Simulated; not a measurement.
# BaCo2Ge2O8, r2SCAN: a self-consistent calculation at fixed positions

Program: an electronic-structure code (development build), plane waves with its own PAW datasets. The cell is a known structure type with other elements put in, then strained and with its atoms displaced. It was generated, and needn't be a real material.

## Input

Lengths are in Å, energies in eV and positions fractional. Keys for the starting density, mixing and convergence are left out.

```yaml
crystal:
  lattice:
    - [4.88267, -0.045951, -2.7e-05]
    - [-2.48113, 4.314078, 0.00449]
    - [-2.454642, 1.461578, 7.709444]
  atoms:
    - { symbol: Ba, position: [0.985138, 0.98201, 0.018393] }
    - { symbol: Co, position: [0.198594, 0.831513, 0.518966] }
    - { symbol: Co, position: [0.833577, 0.167138, 0.494724] }
    - { symbol: Ge, position: [0.562591, 0.407372, 0.718854] }
    - { symbol: Ge, position: [0.424692, 0.562738, 0.276595] }
    - { symbol: O, position: [0.673366, 0.378942, 0.918469] }
    - { symbol: O, position: [0.366416, 0.629822, 0.095058] }
    - { symbol: O, position: [0.547238, 0.151599, 0.654021] }
    - { symbol: O, position: [0.875532, 0.777818, 0.661809] }
    - { symbol: O, position: [0.228115, 0.421541, 0.667414] }
    - { symbol: O, position: [0.414561, 0.83825, 0.333322] }
    - { symbol: O, position: [0.133464, 0.246479, 0.334928] }
    - { symbol: O, position: [0.755594, 0.558692, 0.353779] }
kpoints:
  mp_grid: { grid: [4, 4, 3], shift: [0.5, 0.5, 0.5] }
magnetization:
  spin_polarized: false
scf:
  occupations: { method: fermi_dirac }
  lower_state_search: "off"
hamiltonian:
  pseudopotentials: { kind: paw }
  xc: r2scan
basis:
  ecutwfc: 500
```

## Result

- Free energy: -29372.9273 eV per cell, -2259.4559 eV per atom (its zero depends on the PAW datasets)
- Energy extrapolated to zero smearing: -29372.9235 eV per cell
- Valence electrons: 120
- k-points at the start of the run: 24
- Spin: not polarised

Electrons near each atom are the smooth valence density's integral over a sphere (radii in Å: Ba 1.40, Co 1.39, Ge 1.40, O 0.95). The spheres may overlap, only waves up to 11 Å⁻¹ are summed, and the values aren't ionic charges.

| Atom | Electrons |
|---|---|
| Ba 1 | 7.30 |
| Co 2 | 16.50 |
| Co 3 | 16.46 |
| Ge 4 | 17.79 |
| Ge 5 | 19.02 |
| O 6 | 5.92 |
| O 7 | 6.20 |
| O 8 | 6.07 |
| O 9 | 5.75 |
| O 10 | 5.89 |
| O 11 | 5.88 |
| O 12 | 5.93 |
| O 13 | 5.94 |

Long-wave Fourier components of the smooth valence density, as its integral over the cell times exp(-iG·r), in electrons:

| h k l | d, Å | Re | Im |
|---|---|---|---|
| 0 0 1 | 7.708 | -36.9 | 0.02 |
| 0 1 0 | 4.217 | -10.3 | -1.39 |
| 1 -1 -1 | 4.207 | -10.2 | 1.35 |
| 1 0 0 | 4.142 | -10.5 | -1.99 |
| 0 1 1 | 4.025 | 4.30 | 3.12 |
| 1 -1 0 | 4.011 | 2.93 | 0.69 |
| 1 0 -1 | 3.954 | 5.82 | 1.68 |
| 0 0 2 | 3.854 | 3.60 | -4.30 |
| 0 1 -1 | 3.442 | -23.4 | -0.61 |
| 1 -1 -2 | 3.440 | -22.9 | 0.67 |
| 1 0 1 | 3.405 | -19.1 | 2.67 |
| 0 1 2 | 3.149 | 33.4 | -1.96 |
| 1 -1 1 | 3.139 | 36.8 | -2.11 |
| 1 0 -2 | 3.111 | 34.6 | 2.81 |

This state isn't known to be the ground state.
